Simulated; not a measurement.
# F7NaRb2, r2SCAN: a self-consistent calculation at fixed positions

Program: an electronic-structure code (development build), plane waves with its own PAW datasets. The cell is a slab in vacuum. It was generated, and needn't be a real material.

## Input

Lengths are in Å, energies in eV and positions fractional. Keys for the starting density, mixing and convergence are left out.

```yaml
crystal:
  lattice:
    - [6.072422, 0.0, 0.0]
    - [-0.168296, 5.927651, 0.0]
    - [0.0, 0.0, 19.33784513]
  atoms:
    - { symbol: F, position: [0.832076, 0.598855, 0.55395791] }
    - { symbol: F, position: [0.400053, 0.596838, 0.55853087] }
    - { symbol: F, position: [0.381375, 0.140342, 0.55488508] }
    - { symbol: F, position: [0.829544, 0.130668, 0.55590412] }
    - { symbol: F, position: [0.125798, 0.914716, 0.4395526] }
    - { symbol: F, position: [0.601156, 0.392557, 0.45830026] }
    - { symbol: Na, position: [0.119838, 0.888931, 0.55706945] }
    - { symbol: F, position: [0.625285, 0.381351, 0.56044741] }
    - { symbol: Rb, position: [0.128978, 0.407267, 0.44478489] }
    - { symbol: Rb, position: [0.59074, 0.889385, 0.446635] }
kpoints:
  mp_grid: { grid: [3, 3, 1], shift: [0.5, 0.0, 0.0] }
magnetization:
  spin_polarized: false
scf:
  occupations: { method: fermi_dirac }
  lower_state_search: "off"
hamiltonian:
  pseudopotentials: { kind: paw }
  xc: r2scan
efield:
  axis: 3
  dipole_correction: true
  amplitude: 0.018
basis:
  ecutwfc: 500
```

## Result

- Free energy: -13706.0309 eV per cell, -1370.6031 eV per atom (its zero depends on the PAW datasets)
- Energy extrapolated to zero smearing: -13705.8937 eV per cell
- Valence electrons: 76
- k-points at the start of the run: 5
- Spin: not polarised

Electrons near each atom are the smooth valence density's integral over a sphere (radii in Å: F 0.96, Na 1.40, Rb 1.40). The spheres may overlap, only waves up to 11 Å⁻¹ are summed, and the values aren't ionic charges.

| Atom | Electrons |
|---|---|
| F 1 | 6.49 |
| F 2 | 6.50 |
| F 3 | 6.53 |
| F 4 | 6.51 |
| F 5 | 6.66 |
| F 6 | 6.57 |
| Na 7 | 8.32 |
| F 8 | 6.28 |
| Rb 9 | 7.45 |
| Rb 10 | 7.45 |

Long-wave Fourier components of the smooth valence density, as its integral over the cell times exp(-iG·r), in electrons:

| h k l | d, Å | Re | Im |
|---|---|---|---|
| 0 0 1 | 19.338 | -70.7 | 5.14 |
| 0 0 2 | 9.669 | 56.2 | -9.60 |
| 0 0 3 | 6.446 | -35.2 | 12.8 |
| 1 0 0 | 6.070 | -4.29 | 0.12 |
| 0 1 0 | 5.928 | -0.48 | -1.74 |
| 1 0 1 | 5.791 | 2.10 | -1.48 |
| 1 0 -1 | 5.791 | 6.17 | 0.90 |
| 0 1 1 | 5.667 | 1.57 | 0.73 |
| 0 1 -1 | 5.667 | -0.43 | 2.73 |
| 1 0 2 | 5.141 | -0.10 | 2.73 |
| 1 0 -2 | 5.141 | -7.27 | -1.24 |
| 0 1 2 | 5.054 | -2.52 | -0.04 |
| 0 1 -2 | 5.054 | 0.91 | -3.38 |
| 0 0 4 | 4.835 | 11.8 | -14.1 |

This state isn't known to be the ground state.
